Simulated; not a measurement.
# B4Be2W4, PBE: a self-consistent calculation at fixed positions

Program: an electronic-structure code (development build), plane waves with its own PAW datasets. The cell is a known structure type with other elements put in, then strained and with its atoms displaced. It was generated, and needn't be a real material.

## Input

Lengths are in Å, energies in eV and positions fractional. Keys for the starting density, mixing and convergence are left out.

```yaml
crystal:
  lattice:
    - [5.623498, 0.033301, 0.002848]
    - [0.033301, 5.701728, 0.060338]
    - [0.001583, 0.033531, 3.090541]
  atoms:
    - { symbol: B, position: [0.421797, 0.90484, 0.930031] }
    - { symbol: B, position: [0.130741, 0.380438, 0.989863] }
    - { symbol: B, position: [0.604611, 0.125449, 0.046957] }
    - { symbol: B, position: [0.915234, 0.57679, 0.988374] }
    - { symbol: Be, position: [0.999385, 0.980842, 0.020498] }
    - { symbol: Be, position: [0.493925, 0.500977, 0.030417] }
    - { symbol: W, position: [0.190723, 0.698368, 0.470176] }
    - { symbol: W, position: [0.322974, 0.17387, 0.486928] }
    - { symbol: W, position: [0.850865, 0.325251, 0.522023] }
    - { symbol: W, position: [0.665025, 0.789682, 0.490496] }
kpoints:
  mp_grid: { grid: [3, 3, 6], shift: [0.5, 0.0, 0.0] }
magnetization:
  spin_polarized: false
scf:
  occupations: { method: fermi_dirac }
  lower_state_search: "off"
hamiltonian:
  pseudopotentials: { kind: paw }
  xc: pbe
basis:
  ecutwfc: 420
```

## Result

- Free energy: -42349.0774 eV per cell, -4234.9077 eV per atom (its zero depends on the PAW datasets)
- Energy extrapolated to zero smearing: -42348.9986 eV per cell
- Valence electrons: 72
- k-points at the start of the run: 28
- Spin: not polarised

Electrons near each atom are the smooth valence density's integral over a sphere (radii in Å: B 1.15, Be 1.31, W 1.40). The spheres may overlap, only waves up to 11 Å⁻¹ are summed, and the values aren't ionic charges.

| Atom | Electrons |
|---|---|
| B 1 | 3.70 |
| B 2 | 3.60 |
| B 3 | 3.39 |
| B 4 | 3.60 |
| Be 5 | 2.34 |
| Be 6 | 2.49 |
| W 7 | 12.90 |
| W 8 | 13.10 |
| W 9 | 13.00 |
| W 10 | 12.93 |

Long-wave Fourier components of the smooth valence density, as its integral over the cell times exp(-iG·r), in electrons:

| h k l | d, Å | Re | Im |
|---|---|---|---|
| 0 1 0 | 5.700 | -1.00 | 0.92 |
| 1 0 0 | 5.623 | -0.28 | -2.14 |
| 1 1 0 | 4.027 | -10.2 | -4.99 |
| 1 -1 0 | 3.980 | -9.37 | 0.28 |
| 0 0 1 | 3.090 | -23.3 | -1.28 |
| 0 2 0 | 2.850 | -17.3 | -0.62 |
| 2 0 0 | 2.812 | -11.7 | 1.05 |
| 0 1 1 | 2.741 | 1.47 | -1.57 |
| 1 0 1 | 2.709 | -1.49 | 1.40 |
| 1 0 -1 | 2.707 | 1.57 | 0.40 |
| 0 1 -1 | 2.692 | -1.19 | -0.98 |
| 1 2 0 | 2.554 | -11.1 | 2.65 |
| 2 1 0 | 2.533 | 15.7 | -2.14 |
| 1 -2 0 | 2.530 | 12.3 | -2.04 |

This state isn't known to be the ground state.
